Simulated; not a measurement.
# Cd2Ge2Li4SeS7, a composed functional: a self-consistent calculation at fixed positions

Program: an electronic-structure code (development build), plane waves with its own PAW datasets. The cell is a crystal's, with a point defect. It was generated, and needn't be a real material.

## Input

Lengths are in Å, energies in eV and positions fractional. Keys for the starting density, mixing and convergence are left out.

```yaml
crystal:
  lattice:
    - [7.969626, 0.310776, 0.094268]
    - [0.275125, 6.844115, -0.116211]
    - [0.077594, -0.108051, 6.48607]
  atoms:
    - { symbol: Cd, position: [0.010965, 0.851372, 0.377942] }
    - { symbol: Cd, position: [0.483138, 0.140057, 0.861773] }
    - { symbol: Ge, position: [0.501975, 0.83289, 0.367888] }
    - { symbol: Ge, position: [0.015607, 0.182994, 0.888797] }
    - { symbol: Li, position: [0.755514, 0.663177, 0.873819] }
    - { symbol: Li, position: [0.755432, 0.344116, 0.391466] }
    - { symbol: Li, position: [0.250263, 0.655848, 0.859325] }
    - { symbol: Li, position: [0.269999, 0.333062, 0.396753] }
    - { symbol: Se, position: [0.981741, 0.871927, 0.74488] }
    - { symbol: S, position: [0.497864, 0.148687, 0.294947] }
    - { symbol: S, position: [0.734539, 0.653974, 0.238434] }
    - { symbol: S, position: [0.76649, 0.31353, 0.749261] }
    - { symbol: S, position: [0.261671, 0.671687, 0.258335] }
    - { symbol: S, position: [0.219913, 0.312137, 0.765695] }
    - { symbol: S, position: [0.500622, 0.801314, 0.727399] }
    - { symbol: S, position: [0.996455, 0.19716, 0.241548] }
kpoints:
  mp_grid: { grid: [3, 3, 3], shift: [0.5, 0.0, 0.5] }
magnetization:
  spin_polarized: false
scf:
  occupations: { method: fermi_dirac }
  lower_state_search: "off"
hamiltonian:
  pseudopotentials: { kind: paw }
  xc: { exchange: { b88: 0.19, rpbe: 0.81 }, correlation: pbe }
total_charge: 2
basis:
  ecutwfc: 420
```

## Result

- Free energy: -37789.3396 eV per cell, -2361.8337 eV per atom (its zero depends on the PAW datasets)
- Energy extrapolated to zero smearing: -37789.1649 eV per cell
- Valence electrons: 136
- k-points at the start of the run: 14
- Spin: not polarised

Electrons near each atom are the smooth valence density's integral over a sphere (radii in Å: Cd 1.40, Ge 1.40, Li 1.40, Se 1.40, S 1.32). The spheres may overlap, only waves up to 11 Å⁻¹ are summed, and the values aren't ionic charges.

| Atom | Electrons |
|---|---|
| Cd 1 | 18.81 |
| Cd 2 | 18.66 |
| Ge 3 | 13.00 |
| Ge 4 | 13.29 |
| Li 5 | 2.82 |
| Li 6 | 2.94 |
| Li 7 | 2.65 |
| Li 8 | 2.85 |
| Se 9 | 15.09 |
| S 10 | 5.28 |
| S 11 | 5.24 |
| S 12 | 5.20 |
| S 13 | 5.27 |
| S 14 | 5.51 |
| S 15 | 5.29 |
| S 16 | 5.26 |

Long-wave Fourier components of the smooth valence density, as its integral over the cell times exp(-iG·r), in electrons:

| h k l | d, Å | Re | Im |
|---|---|---|---|
| 1 0 0 | 7.949 | 10.0 | -2.47 |
| 0 1 0 | 6.825 | 35.7 | 5.70 |
| 0 0 1 | 6.482 | -2.57 | 10.2 |
| 1 1 0 | 5.395 | 2.44 | 7.21 |
| 1 0 1 | 5.088 | -4.18 | 1.86 |
| 1 -1 0 | 4.986 | 7.57 | -10.6 |
| 1 0 -1 | 4.961 | -4.16 | -3.89 |
| 0 1 -1 | 4.785 | -23.9 | -35.4 |
| 0 1 1 | 4.620 | 20.3 | -19.8 |
| 1 1 -1 | 4.168 | -1.02 | -1.19 |
| 1 1 1 | 4.126 | -16.0 | -7.16 |
| 1 -1 1 | 4.034 | 3.16 | 6.69 |
| 2 0 0 | 3.974 | 52.5 | 1.85 |
| 1 -1 -1 | 3.874 | -8.30 | -0.95 |

This state isn't known to be the ground state.
